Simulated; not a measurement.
# Ti, r2SCAN: a self-consistent calculation at fixed positions

Program: an electronic-structure code (development build), plane waves with its own PAW datasets. The system is an isolated atom, molecule or cluster in a periodic box.

## Input

Lengths are in Å, energies in eV and positions fractional. Keys for the starting density, mixing and convergence are left out.

```yaml
crystal:
  lattice:
    - [9.358705, 0.0, 0.0]
    - [0.0, 10.619203, 0.0]
    - [0.0, 0.0, 8.719981]
  atoms:
    - { symbol: Ti, position: [0.081162, 0.83056, 0.587763] }
kpoints:
  mp_grid: { grid: [1, 1, 1], shift: [0.0, 0.0, 0.0] }
magnetization:
  spin_polarized: false
scf:
  occupations: { method: fermi_dirac }
  lower_state_search: "off"
hamiltonian:
  pseudopotentials: { kind: paw }
  xc: r2scan
basis:
  ecutwfc: 500
```

## Result

- Free energy: -2497.8204 eV per cell, -2497.8204 eV per atom (its zero depends on the PAW datasets)
- Energy extrapolated to zero smearing: -2497.6615 eV per cell
- Valence electrons: 12
- k-points at the start of the run: 1
- Spin: not polarised

Electrons near each atom are the smooth valence density's integral over a sphere (radii in Å: Ti 1.40). The spheres may overlap, only waves up to 11 Å⁻¹ are summed, and the values aren't ionic charges.

| Atom | Electrons |
|---|---|
| Ti 1 | 10.27 |

Long-wave Fourier components of the smooth valence density, as its integral over the cell times exp(-iG·r), in electrons:

| h k l | d, Å | Re | Im |
|---|---|---|---|
| 0 1 0 | 10.619 | 5.48 | 9.88 |
| 1 0 0 | 9.359 | 9.70 | -5.42 |
| 0 0 1 | 8.720 | -9.35 | 5.75 |
| 1 1 0 | 7.021 | 8.96 | 5.55 |
| 1 -1 0 | 7.021 | -0.04 | -10.5 |
| 0 1 1 | 6.739 | -9.08 | -5.12 |
| 0 1 -1 | 6.739 | 0.47 | -10.4 |
| 1 0 1 | 6.380 | -5.01 | 8.96 |
| 1 0 -1 | 6.380 | -10.3 | -0.43 |
| 1 1 1 | 5.469 | -9.80 | -0.03 |
| 1 1 -1 | 5.469 | -4.39 | -8.77 |
| 1 -1 1 | 5.469 | 5.17 | 8.33 |
| 1 -1 -1 | 5.469 | -5.10 | 8.37 |
| 0 2 0 | 5.310 | -5.15 | 8.24 |

A later search on this cell and these settings reached a state 1.1 meV per atom lower, so the state above isn't the ground state.
